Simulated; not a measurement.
# Au2Tl2Br8, r2SCAN +U: a self-consistent calculation at fixed positions

Program: an electronic-structure code (development build), plane waves with its own PAW datasets. The cell is a known structure type with other elements put in, then strained and with its atoms displaced. It was generated, and needn't be a real material.

## Input

Lengths are in Å, energies in eV and positions fractional. Keys for the starting density, mixing and convergence are left out.

```yaml
crystal:
  lattice:
    - [0.011937, 5.989589, -0.000369]
    - [6.317733, -2.982194, 0.063877]
    - [1.987225, 0.004755, -9.864989]
  atoms:
    - { symbol: Au, position: [0.015526, 0.51237, 0.514358] }
    - { symbol: Au, position: [0.530625, 0.489328, 0.992045] }
    - { symbol: Tl, position: [0.261486, 0.930257, 0.754259] }
    - { symbol: Tl, position: [0.827164, 0.033222, 0.261897] }
    - { symbol: Br, position: [0.73473, 0.159657, 0.566393] }
    - { symbol: Br, position: [0.644596, 0.904604, 0.93057] }
    - { symbol: Br, position: [0.185116, 0.885258, 0.441198] }
    - { symbol: Br, position: [0.343981, 0.109518, 0.056915] }
    - { symbol: Br, position: [0.707244, 0.514166, 0.668802] }
    - { symbol: Br, position: [0.187547, 0.469112, 0.825398] }
    - { symbol: Br, position: [0.274413, 0.451024, 0.362683] }
    - { symbol: Br, position: [0.807938, 0.508899, 0.144354] }
kpoints:
  mp_grid: { grid: [4, 3, 2], shift: [0.5, 0.5, 0.5] }
magnetization:
  spin_polarized: false
scf:
  occupations: { method: fermi_dirac, width: 0.0956 }
  lower_state_search: "off"
hamiltonian:
  pseudopotentials: { kind: paw }
  xc: r2scan
  hubbard:
    projectors: all-electron-ortho-atomic
    sites: [{ species: Au, l: d, u_eff: 4.69 }]
basis:
  ecutwfc: 500
```

## Result

- Free energy: -71588.9951 eV per cell, -5965.7496 eV per atom (its zero depends on the PAW datasets)
- Energy extrapolated to zero smearing: -71588.9905 eV per cell
- Valence electrons: 120
- k-points at the start of the run: 12
- Spin: not polarised

Electrons near each atom are the smooth valence density's integral over a sphere (radii in Å: Au 1.40, Tl 1.40, Br 1.40). The spheres may overlap, only waves up to 11 Å⁻¹ are summed, and the values aren't ionic charges.

| Atom | Electrons |
|---|---|
| Au 1 | 18.21 |
| Au 2 | 18.01 |
| Tl 3 | 11.18 |
| Tl 4 | 11.11 |
| Br 5 | 6.27 |
| Br 6 | 6.04 |
| Br 7 | 6.21 |
| Br 8 | 6.13 |
| Br 9 | 6.11 |
| Br 10 | 6.04 |
| Br 11 | 6.13 |
| Br 12 | 6.26 |

Eigenvalues of the Hubbard occupation matrices (for one spin):

- Au 1 5d: 0.76 0.98 0.99 0.99 1.00
- Au 2 5d: 0.77 0.98 0.99 1.00 1.00

Long-wave Fourier components of the smooth valence density, as its integral over the cell times exp(-iG·r), in electrons:

| h k l | d, Å | Re | Im |
|---|---|---|---|
| 0 0 1 | 9.884 | -0.99 | 4.74 |
| 0 1 0 | 6.212 | -18.7 | -0.89 |
| 0 1 1 | 5.770 | -5.37 | -5.22 |
| 1 0 0 | 5.404 | 1.40 | 0.44 |
| 1 -1 0 | 5.387 | -7.29 | -5.54 |
| 0 0 2 | 4.942 | 17.7 | 0.92 |
| 1 0 1 | 4.913 | -23.0 | -1.47 |
| 1 -1 -1 | 4.900 | 20.9 | 5.22 |
| 0 1 -1 | 4.864 | 7.18 | 2.73 |
| 1 0 -1 | 4.586 | -44.9 | 10.3 |
| 1 -1 1 | 4.577 | 42.0 | -13.3 |
| 0 1 2 | 4.278 | -35.9 | 2.01 |
| 1 0 2 | 3.805 | 7.40 | -0.42 |
| 1 -1 -2 | 3.799 | 14.0 | -12.2 |

This state isn't known to be the ground state.
